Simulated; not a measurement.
# Sn8Sr2, r2SCAN with spin-orbit coupling: a self-consistent calculation at fixed positions

Program: an electronic-structure code (development build), plane waves with its own PAW datasets. The cell is a crystal's, with a point defect. It was generated, and needn't be a real material.

## Input

Lengths are in Å, energies in eV and positions fractional. Keys for the starting density, mixing and convergence are left out.

```yaml
crystal:
  lattice:
    - [4.52936, 0.007601, 0.026254]
    - [2.250382, -8.625636, 0.007141]
    - [-0.040139, -0.004865, -7.006012]
  atoms:
    - { symbol: Sn, position: [0.124388, 0.610565, 0.981018] }
    - { symbol: Sn, position: [0.824776, 0.384061, 0.458524] }
    - { symbol: Sn, position: [0.798298, 0.402134, 0.041355] }
    - { symbol: Sn, position: [0.245635, 0.603216, 0.516885] }
    - { symbol: Sn, position: [0.597006, 0.788389, 0.773422] }
    - { symbol: Sn, position: [0.401927, 0.217435, 0.260385] }
    - { symbol: Sr, position: [0.031236, 0.996152, 0.990553] }
    - { symbol: Sn, position: [0.953789, 0.024066, 0.504398] }
    - { symbol: Sn, position: [0.412415, 0.244034, 0.754872] }
    - { symbol: Sr, position: [0.636512, 0.785341, 0.287613] }
kpoints:
  mp_grid: { grid: [4, 2, 3], shift: [0.0, 0.5, 0.5] }
magnetization:
  noncollinear: true
  spin_orbit: true
scf:
  occupations: { method: fermi_dirac }
hamiltonian:
  pseudopotentials: { kind: paw_fr }
  xc: r2scan
basis:
  ecutwfc: 500
```

## Result

- Free energy: -55329.5622 eV per cell, -5532.9562 eV per atom (its zero depends on the PAW datasets)
- Energy extrapolated to zero smearing: -55329.4811 eV per cell
- Valence electrons: 132
- k-points at the start of the run: 12
- Spin: spinor wavefunctions, with every site's spin moment under 0.01 μB

Electrons near each atom are the smooth valence density's integral over a sphere (radii in Å: Sn 1.40, Sr 1.40). The spheres may overlap, only waves up to 11 Å⁻¹ are summed, and the values aren't ionic charges.

| Atom | Electrons |
|---|---|
| Sn 1 | 12.34 |
| Sn 2 | 12.29 |
| Sn 3 | 12.32 |
| Sn 4 | 12.24 |
| Sn 5 | 12.26 |
| Sn 6 | 12.24 |
| Sr 7 | 8.10 |
| Sn 8 | 12.21 |
| Sn 9 | 12.10 |
| Sr 10 | 8.13 |

Long-wave Fourier components of the smooth valence density, as the integral over the cell of the density times exp(-iG·r), in electrons:

| h k l | d, Å | Re | Im |
|---|---|---|---|
| 0 1 0 | 8.629 | -10.7 | -6.06 |
| 0 0 1 | 7.006 | -4.69 | 1.48 |
| 0 1 1 | 5.443 | -13.7 | 6.24 |
| 0 1 -1 | 5.435 | 4.51 | 0.98 |
| 1 0 0 | 4.384 | 1.75 | 2.63 |
| 1 1 0 | 4.377 | 0.69 | 5.08 |
| 0 2 0 | 4.315 | -9.27 | -0.27 |
| 1 0 -1 | 3.736 | -3.14 | 4.43 |
| 1 1 -1 | 3.730 | -5.06 | -0.09 |
| 1 0 1 | 3.697 | 6.00 | -5.40 |
| 1 1 1 | 3.694 | -13.8 | -1.74 |
| 0 2 1 | 3.676 | -0.33 | -1.40 |
| 0 2 -1 | 3.672 | -3.79 | 6.86 |
| 1 -1 0 | 3.564 | -2.51 | -1.71 |

This state isn't known to be the ground state.
